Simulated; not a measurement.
# Be8Fe4, PBE: a self-consistent calculation at fixed positions

Program: an electronic-structure code (development build), plane waves with its own PAW datasets. The cell is strained, with displaced atoms. It was generated, and needn't be a real material.

## Input

Lengths are in Å, energies in eV and positions fractional. Keys for the starting density, mixing and convergence are left out.

```yaml
crystal:
  lattice:
    - [4.156645, -0.008572, -0.00523]
    - [-2.085747, 3.67353, -0.026435]
    - [-0.008509, -0.054577, 6.657458]
  atoms:
    - { symbol: Be, position: [0.826796, 0.685013, 0.259229] }
    - { symbol: Be, position: [0.183099, 0.829581, 0.748136] }
    - { symbol: Be, position: [0.357511, 0.19658, 0.247654] }
    - { symbol: Be, position: [0.214723, 0.387388, 0.764212] }
    - { symbol: Be, position: [0.861973, 0.188728, 0.258188] }
    - { symbol: Be, position: [0.7077, 0.875849, 0.745847] }
    - { symbol: Be, position: [0.019879, 0.997317, 0.02607] }
    - { symbol: Be, position: [0.983562, 0.0045, 0.50097] }
    - { symbol: Fe, position: [0.274875, 0.603915, 0.042555] }
    - { symbol: Fe, position: [0.664471, 0.306209, 0.56087] }
    - { symbol: Fe, position: [0.369534, 0.662414, 0.434681] }
    - { symbol: Fe, position: [0.639258, 0.284475, 0.949643] }
kpoints:
  mp_grid: { grid: [5, 5, 3], shift: [0.0, 0.5, 0.5] }
magnetization:
  spin_polarized: false
scf:
  occupations: { method: fermi_dirac }
  lower_state_search: "off"
hamiltonian:
  pseudopotentials: { kind: paw }
  xc: pbe
basis:
  ecutwfc: 420
```

## Result

- Free energy: -18664.6714 eV per cell, -1555.3893 eV per atom (its zero depends on the PAW datasets)
- Energy extrapolated to zero smearing: -18664.4529 eV per cell
- Valence electrons: 80
- k-points at the start of the run: 38
- Spin: not polarised

Electrons near each atom are the smooth valence density's integral over a sphere (radii in Å: Be 1.31, Fe 1.40). The spheres may overlap, only waves up to 11 Å⁻¹ are summed, and the values aren't ionic charges.

| Atom | Electrons |
|---|---|
| Be 1 | 2.73 |
| Be 2 | 2.64 |
| Be 3 | 2.79 |
| Be 4 | 2.79 |
| Be 5 | 2.81 |
| Be 6 | 2.67 |
| Be 7 | 2.74 |
| Be 8 | 2.74 |
| Fe 9 | 16.23 |
| Fe 10 | 16.08 |
| Fe 11 | 16.11 |
| Fe 12 | 16.13 |

Long-wave Fourier components of the smooth valence density, as its integral over the cell times exp(-iG·r), in electrons:

| h k l | d, Å | Re | Im |
|---|---|---|---|
| 0 0 1 | 6.657 | 0.94 | 0.04 |
| 0 1 0 | 3.669 | -21.1 | -5.86 |
| 1 -1 0 | 3.623 | -22.1 | 3.73 |
| 1 0 0 | 3.610 | -22.4 | -1.25 |
| 0 0 2 | 3.328 | 33.9 | 1.44 |
| 0 1 -1 | 3.235 | -14.4 | -5.74 |
| 0 1 1 | 3.192 | 10.1 | -0.48 |
| 1 -1 1 | 3.190 | 9.81 | -3.73 |
| 1 0 -1 | 3.187 | 15.8 | -3.41 |
| 1 -1 -1 | 3.175 | -14.9 | 1.76 |
| 1 0 1 | 3.160 | -7.78 | -5.69 |
| 0 1 -2 | 2.485 | -10.5 | -4.75 |
| 1 0 -2 | 2.460 | -16.2 | 3.47 |
| 1 -1 2 | 2.458 | -18.5 | 3.21 |

This state isn't known to be the ground state.
